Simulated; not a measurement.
# Li4O4Cu2, PBE: a self-consistent calculation at fixed positions

Program: an electronic-structure code (development build), plane waves with its own PAW datasets. The cell is strained, with displaced atoms. It was generated, and needn't be a real material.

## Input

Lengths are in Å, energies in eV and positions fractional. Keys for the starting density, mixing and convergence are left out.

```yaml
crystal:
  lattice:
    - [0.072512, 5.533066, 0.008572]
    - [3.566079, 0.046361, -0.009081]
    - [1.812824, 1.399413, -4.537345]
  atoms:
    - { symbol: Li, position: [0.354032, 0.735973, 0.560692] }
    - { symbol: Li, position: [0.855469, 0.703703, 0.565616] }
    - { symbol: Li, position: [0.144402, 0.288937, 0.419293] }
    - { symbol: Li, position: [0.636433, 0.273131, 0.43649] }
    - { symbol: O, position: [0.317144, 0.154947, 0.712149] }
    - { symbol: O, position: [0.817515, 0.13448, 0.720576] }
    - { symbol: O, position: [0.175986, 0.852841, 0.285912] }
    - { symbol: O, position: [0.690036, 0.854813, 0.272881] }
    - { symbol: Cu, position: [0.992954, 0.007736, 0.010655] }
    - { symbol: Cu, position: [0.505827, 0.002982, 0.998369] }
kpoints:
  mp_grid: { grid: [4, 5, 4], shift: [0.5, 0.0, 0.5] }
magnetization:
  spin_polarized: false
scf:
  occupations: { method: fermi_dirac }
  lower_state_search: "off"
hamiltonian:
  pseudopotentials: { kind: paw }
  xc: pbe
basis:
  ecutwfc: 420
```

## Result

- Free energy: -16341.7593 eV per cell, -1634.1759 eV per atom (its zero depends on the PAW datasets)
- Energy extrapolated to zero smearing: -16341.6724 eV per cell
- Valence electrons: 74
- k-points at the start of the run: 40
- Spin: not polarised

Electrons near each atom are the smooth valence density's integral over a sphere (radii in Å: Li 1.40, O 0.95, Cu 1.40). The spheres may overlap, only waves up to 11 Å⁻¹ are summed, and the values aren't ionic charges.

| Atom | Electrons |
|---|---|
| Li 1 | 4.27 |
| Li 2 | 4.34 |
| Li 3 | 4.25 |
| Li 4 | 4.25 |
| O 5 | 5.74 |
| O 6 | 5.77 |
| O 7 | 5.77 |
| O 8 | 5.81 |
| Cu 9 | 19.75 |
| Cu 10 | 19.55 |

Long-wave Fourier components of the smooth valence density, as its integral over the cell times exp(-iG·r), in electrons:

| h k l | d, Å | Re | Im |
|---|---|---|---|
| 1 0 0 | 5.296 | 0.37 | 1.47 |
| 0 0 1 | 4.535 | 20.4 | -1.21 |
| 1 0 1 | 4.075 | -0.05 | 0.27 |
| 0 1 1 | 3.324 | 40.8 | -1.67 |
| 0 1 0 | 3.312 | 40.3 | -0.96 |
| 1 0 -1 | 3.038 | -0.07 | 3.20 |
| 1 1 1 | 2.993 | 0.03 | -0.42 |
| 1 -1 0 | 2.920 | 0.36 | 1.47 |
| 1 1 0 | 2.708 | -0.30 | 1.56 |
| 1 -1 -1 | 2.666 | 0.20 | 3.26 |
| 2 0 0 | 2.648 | 14.6 | 0.21 |
| 2 0 1 | 2.643 | 15.9 | -0.76 |
| 1 0 2 | 2.344 | -0.17 | -0.77 |
| 1 1 2 | 2.330 | -0.05 | -1.26 |

This state isn't known to be the ground state.
